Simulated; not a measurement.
# PdTlS2, r2SCAN: a self-consistent calculation at fixed positions

Program: an electronic-structure code (development build), plane waves with its own PAW datasets. The cell is a known structure type with other elements put in, then strained and with its atoms displaced. It was generated, and needn't be a real material.

## Input

Lengths are in Å, energies in eV and positions fractional. Keys for the starting density, mixing and convergence are left out.

```yaml
crystal:
  lattice:
    - [1.750651, 2.947653, 0.034187]
    - [-1.745727, 2.94481, -0.029182]
    - [0.118393, 0.005399, 6.458346]
  atoms:
    - { symbol: Pd, position: [0.163059, 0.881314, 0.981094] }
    - { symbol: Tl, position: [0.998005, 0.977738, 0.52191] }
    - { symbol: S, position: [0.292367, 0.331538, 0.278482] }
    - { symbol: S, position: [0.728515, 0.607626, 0.729922] }
kpoints:
  mp_grid: { grid: [6, 6, 3], shift: [0.5, 0.0, 0.0] }
magnetization:
  spin_polarized: false
scf:
  occupations: { method: fermi_dirac }
  lower_state_search: "off"
hamiltonian:
  pseudopotentials: { kind: paw }
  xc: r2scan
basis:
  ecutwfc: 500
```

## Result

- Free energy: -20253.6935 eV per cell, -5063.4234 eV per atom (its zero depends on the PAW datasets)
- Energy extrapolated to zero smearing: -20253.6467 eV per cell
- Valence electrons: 43
- k-points at the start of the run: 54
- Spin: not polarised

Electrons near each atom are the smooth valence density's integral over a sphere (radii in Å: Pd 1.40, Tl 1.40, S 1.32). The spheres may overlap, only waves up to 11 Å⁻¹ are summed, and the values aren't ionic charges.

| Atom | Electrons |
|---|---|
| Pd 1 | 17.25 |
| Tl 2 | 11.80 |
| S 3 | 5.50 |
| S 4 | 5.82 |

Long-wave Fourier components of the smooth valence density, as its integral over the cell times exp(-iG·r), in electrons:

| h k l | d, Å | Re | Im |
|---|---|---|---|
| 0 0 1 | 6.455 | 3.66 | 3.44 |
| 0 0 2 | 3.228 | 13.5 | 1.22 |
| 1 0 0 | 3.008 | 11.9 | -9.83 |
| 0 1 0 | 3.004 | 12.0 | 8.26 |
| 1 1 0 | 2.946 | 14.6 | -2.57 |
| 1 0 1 | 2.761 | -3.70 | -7.42 |
| 0 1 -1 | 2.756 | 6.53 | 5.48 |
| 1 0 -1 | 2.693 | 2.56 | -10.8 |
| 0 1 1 | 2.692 | -1.99 | 7.65 |
| 1 1 1 | 2.682 | 8.09 | -1.41 |
| 1 1 -1 | 2.679 | 1.10 | -6.30 |
| 1 0 2 | 2.237 | 12.0 | -7.59 |
| 0 1 -2 | 2.233 | 12.8 | 6.31 |
| 1 1 2 | 2.178 | 13.6 | -0.81 |

This state isn't known to be the ground state.
